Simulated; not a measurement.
# Ge6ZrCo6, PBEsol: a self-consistent calculation at fixed positions

Program: an electronic-structure code (development build), plane waves with its own PAW datasets. The cell is disordered. It was generated, and needn't be a real material.

## Input

Lengths are in Å, energies in eV and positions fractional. Keys for the starting density, mixing and convergence are left out.

```yaml
crystal:
  lattice:
    - [5.785581, 0.949867, -0.84921]
    - [-0.483789, 5.519127, 0.538091]
    - [0.261384, -0.478372, 5.26811]
  atoms:
    - { symbol: Ge, position: [0.853017, 0.680612, 0.377787] }
    - { symbol: Ge, position: [0.658131, 0.409029, 0.124541] }
    - { symbol: Ge, position: [0.50379, 0.236425, 0.471332] }
    - { symbol: Ge, position: [0.812757, 0.398344, 0.681344] }
    - { symbol: Zr, position: [0.451487, 0.684106, 0.539135] }
    - { symbol: Co, position: [0.762563, 0.744957, 0.914039] }
    - { symbol: Co, position: [0.035359, 0.189916, 0.998487] }
    - { symbol: Co, position: [0.112716, 0.78439, 0.797679] }
    - { symbol: Co, position: [0.105051, 0.978075, 0.38124] }
    - { symbol: Co, position: [0.577243, 0.960498, 0.192246] }
    - { symbol: Co, position: [0.371145, 0.084272, 0.816144] }
    - { symbol: Ge, position: [0.272961, 0.504653, 0.105173] }
    - { symbol: Ge, position: [0.130357, 0.380487, 0.468137] }
kpoints:
  mp_grid: { grid: [3, 3, 4], shift: [0.0, 0.0, 0.5] }
magnetization:
  spin_polarized: false
scf:
  occupations: { method: methfessel_paxton, width: 0.0114 }
  lower_state_search: "off"
hamiltonian:
  pseudopotentials: { kind: paw }
  xc: pbesol
basis:
  ecutwfc: 420
```

## Result

- Free energy: -60198.5858 eV per cell, -4630.6604 eV per atom (its zero depends on the PAW datasets)
- Energy extrapolated to zero smearing: -60198.5857 eV per cell
- Valence electrons: 198
- k-points at the start of the run: 18
- Spin: not polarised

Electrons near each atom are the smooth valence density's integral over a sphere (radii in Å: Ge 1.40, Zr 1.40, Co 1.39). The spheres may overlap, only waves up to 11 Å⁻¹ are summed, and the values aren't ionic charges.

| Atom | Electrons |
|---|---|
| Ge 1 | 13.84 |
| Ge 2 | 13.58 |
| Ge 3 | 13.90 |
| Ge 4 | 13.80 |
| Zr 5 | 10.68 |
| Co 6 | 17.10 |
| Co 7 | 16.88 |
| Co 8 | 16.98 |
| Co 9 | 16.87 |
| Co 10 | 17.15 |
| Co 11 | 16.94 |
| Ge 12 | 13.48 |
| Ge 13 | 13.84 |

Long-wave Fourier components of the smooth valence density, as its integral over the cell times exp(-iG·r), in electrons:

| h k l | d, Å | Re | Im |
|---|---|---|---|
| 1 0 0 | 5.878 | 6.48 | -3.80 |
| 0 1 0 | 5.556 | 2.69 | -0.07 |
| 0 0 1 | 5.264 | 4.76 | -3.80 |
| 1 1 0 | 4.166 | -18.7 | -8.87 |
| 1 0 -1 | 4.154 | -6.93 | -1.19 |
| 1 -1 0 | 3.920 | 8.09 | -24.4 |
| 0 1 1 | 3.839 | 1.40 | 3.59 |
| 0 1 -1 | 3.805 | 12.3 | 2.22 |
| 1 0 1 | 3.725 | 6.58 | 17.0 |
| 1 1 -1 | 3.386 | -14.9 | -4.73 |
| 1 -1 -1 | 3.271 | -14.5 | 24.7 |
| 1 1 1 | 3.160 | 6.84 | -3.46 |
| 1 -1 1 | 3.031 | 27.4 | 3.64 |
| 2 0 0 | 2.939 | 1.63 | -22.4 |

This state isn't known to be the ground state.
